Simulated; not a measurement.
# Y4Ge4K4S16, PBEsol: a self-consistent calculation at fixed positions

Program: an electronic-structure code (development build), plane waves with its own PAW datasets. The cell is disordered. It was generated, and needn't be a real material.

## Input

Lengths are in Å, energies in eV and positions fractional. Keys for the starting density, mixing and convergence are left out.

```yaml
crystal:
  lattice:
    - [8.82834, -0.284213, 0.977739]
    - [1.221579, 8.145664, -0.678943]
    - [-1.130809, 0.082875, 9.838117]
  atoms:
    - { symbol: "Y", position: [0.738991, 0.628398, 0.335177] }
    - { symbol: "Y", position: [0.033229, 0.687369, 0.102075] }
    - { symbol: "Y", position: [0.572233, 0.561298, 0.741276] }
    - { symbol: "Y", position: [0.298894, 0.576952, 0.463378] }
    - { symbol: Ge, position: [0.061308, 0.311421, 0.990321] }
    - { symbol: Ge, position: [0.144802, 0.983252, 0.956744] }
    - { symbol: Ge, position: [0.46288, 0.926862, 0.867477] }
    - { symbol: Ge, position: [0.355463, 0.256879, 0.937265] }
    - { symbol: K, position: [0.489588, 0.928536, 0.53894] }
    - { symbol: K, position: [0.993137, 0.34117, 0.516984] }
    - { symbol: K, position: [0.771161, 0.071626, 0.272617] }
    - { symbol: K, position: [0.833486, 0.873175, 0.818228] }
    - { symbol: S, position: [0.135802, 0.988899, 0.577582] }
    - { symbol: S, position: [0.775693, 0.104829, 0.590647] }
    - { symbol: S, position: [0.191198, 0.504638, 0.782884] }
    - { symbol: S, position: [0.625789, 0.139373, 0.995455] }
    - { symbol: S, position: [0.659259, 0.70749, 0.043159] }
    - { symbol: S, position: [0.120545, 0.02042, 0.326407] }
    - { symbol: S, position: [0.52021, 0.276825, 0.455795] }
    - { symbol: S, position: [0.819639, 0.247005, 0.852334] }
    - { symbol: S, position: [0.567096, 0.197101, 0.756986] }
    - { symbol: S, position: [0.348453, 0.604309, 0.979142] }
    - { symbol: S, position: [0.915957, 0.505557, 0.827479] }
    - { symbol: S, position: [0.515925, 0.391105, 0.139485] }
    - { symbol: S, position: [0.253975, 0.182109, 0.169165] }
    - { symbol: S, position: [0.980634, 0.738614, 0.536627] }
    - { symbol: S, position: [0.292705, 0.230713, 0.677428] }
    - { symbol: S, position: [0.791027, 0.393664, 0.08364] }
kpoints:
  mp_grid: { grid: [2, 3, 2], shift: [0.5, 0.0, 0.5] }
magnetization:
  spin_polarized: false
scf:
  occupations: { method: gaussian, width: 0.0169 }
  lower_state_search: "off"
hamiltonian:
  pseudopotentials: { kind: paw }
  xc: pbesol
basis:
  ecutwfc: 420
```

## Result

- Free energy: -52415.2006 eV per cell, -1871.9714 eV per atom (its zero depends on the PAW datasets)
- Energy extrapolated to zero smearing: -52415.1996 eV per cell
- Valence electrons: 232
- k-points at the start of the run: 6
- Spin: not polarised

Electrons near each atom are the smooth valence density's integral over a sphere (radii in Å: Y 1.40, Ge 1.40, K 1.40, S 1.32). The spheres may overlap, only waves up to 11 Å⁻¹ are summed, and the values aren't ionic charges.

| Atom | Electrons |
|---|---|
| Y 1 | 8.67 |
| Y 2 | 8.66 |
| Y 3 | 8.63 |
| Y 4 | 8.62 |
| Ge 5 | 12.84 |
| Ge 6 | 12.56 |
| Ge 7 | 12.60 |
| Ge 8 | 12.83 |
| K 9 | 7.92 |
| K 10 | 7.88 |
| K 11 | 7.85 |
| K 12 | 7.91 |
| S 13 | 5.00 |
| S 14 | 5.09 |
| S 15 | 5.11 |
| S 16 | 5.26 |
| S 17 | 5.08 |
| S 18 | 5.05 |
| S 19 | 5.05 |
| S 20 | 5.22 |
| S 21 | 5.25 |
| S 22 | 5.06 |
| S 23 | 5.22 |
| S 24 | 5.07 |
| S 25 | 5.08 |
| S 26 | 5.10 |
| S 27 | 5.14 |
| S 28 | 5.19 |

Long-wave Fourier components of the smooth valence density, as the integral over the cell of the density times exp(-iG·r), in electrons:

| h k l | d, Å | Re | Im |
|---|---|---|---|
| 0 0 1 | 9.863 | 35.5 | 28.0 |
| 1 0 0 | 8.836 | -1.41 | -8.36 |
| 0 1 0 | 8.184 | 4.64 | -21.6 |
| 1 0 1 | 6.598 | 11.2 | -24.7 |
| 0 1 -1 | 6.598 | -2.60 | -22.3 |
| 1 0 -1 | 6.564 | -5.54 | 2.15 |
| 1 1 0 | 6.351 | -14.7 | -2.22 |
| 0 1 1 | 6.036 | 6.95 | -6.79 |
| 1 -1 0 | 5.710 | 6.57 | -5.67 |
| 1 1 -1 | 5.508 | -14.4 | 2.56 |
| 1 1 1 | 5.185 | -11.2 | -18.5 |
| 1 -1 1 | 5.090 | -1.11 | -17.0 |
| 0 0 2 | 4.931 | 35.1 | 21.8 |
| 1 -1 -1 | 4.805 | 13.1 | -2.16 |

This state isn't known to be the ground state.
